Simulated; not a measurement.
# Sn4Sr2Cu2, PBE: a self-consistent calculation at fixed positions

Program: an electronic-structure code (development build), plane waves with its own PAW datasets. The cell matches entry 7221228 of the Crystallography Open Database, at 1.006 times its volume per atom.

## Input

Lengths are in Å, energies in eV and positions fractional. Keys for the starting density, mixing and convergence are left out.

```yaml
crystal:
  lattice:
    - [4.578951, 0.0, 0.0]
    - [2.289475, -9.794145, 0.0]
    - [0.0, 0.0, -4.528853]
  atoms:
    - { symbol: Sn, position: [0.042, 0.916, 0.75] }
    - { symbol: Sn, position: [0.958, 0.084, 0.25] }
    - { symbol: Sr, position: [0.391, 0.218, 0.75] }
    - { symbol: Sr, position: [0.609, 0.782, 0.25] }
    - { symbol: Sn, position: [0.751, 0.498, 0.75] }
    - { symbol: Sn, position: [0.249, 0.502, 0.25] }
    - { symbol: Cu, position: [0.174, 0.652, 0.75] }
    - { symbol: Cu, position: [0.826, 0.348, 0.25] }
kpoints:
  mp_grid: { grid: [4, 2, 4], shift: [0.5, 0.0, 0.0] }
magnetization:
  spin_polarized: false
scf:
  occupations: { method: fermi_dirac }
  lower_state_search: "off"
hamiltonian:
  pseudopotentials: { kind: paw }
  xc: pbe
basis:
  ecutwfc: 420
```

## Result

- Free energy: -44438.9734 eV per cell, -5554.8717 eV per atom (its zero depends on the PAW datasets)
- Energy extrapolated to zero smearing: -44438.9183 eV per cell
- Valence electrons: 114
- k-points at the start of the run: 12
- Spin: not polarised

Electrons near each atom are the smooth valence density's integral over a sphere (radii in Å: Sn 1.40, Sr 1.40, Cu 1.40). The spheres may overlap, only waves up to 11 Å⁻¹ are summed, and the values aren't ionic charges.

| Atom | Electrons |
|---|---|
| Sn 1 | 12.38 |
| Sn 2 | 12.38 |
| Sr 3 | 8.03 |
| Sr 4 | 8.03 |
| Sn 5 | 12.32 |
| Sn 6 | 12.32 |
| Cu 7 | 18.57 |
| Cu 8 | 18.57 |

Long-wave Fourier components of the smooth valence density, as its integral over the cell times exp(-iG·r), in electrons:

| h k l | d, Å | Re | Im |
|---|---|---|---|
| 0 1 0 | 9.794 | -21.2 | 0.00 |
| 0 2 0 | 4.897 | 8.78 | 0.00 |
| 1 0 0 | 4.459 | 25.7 | 0.00 |
| 1 1 0 | 4.459 | 25.7 | 0.00 |
| 0 1 1 | 4.111 | -24.6 | 0.00 |
| 0 1 -1 | 4.111 | 24.6 | 0.00 |
| 1 2 0 | 3.749 | -13.0 | 0.00 |
| 1 -1 0 | 3.749 | -13.0 | 0.00 |
| 0 2 1 | 3.325 | 16.7 | 0.00 |
| 0 2 -1 | 3.325 | -16.7 | 0.00 |
| 0 3 0 | 3.265 | 5.84 | 0.00 |
| 1 0 1 | 3.177 | 20.0 | 0.00 |
| 1 0 -1 | 3.177 | -20.0 | 0.00 |
| 1 1 1 | 3.177 | -20.0 | 0.00 |

This state isn't known to be the ground state.
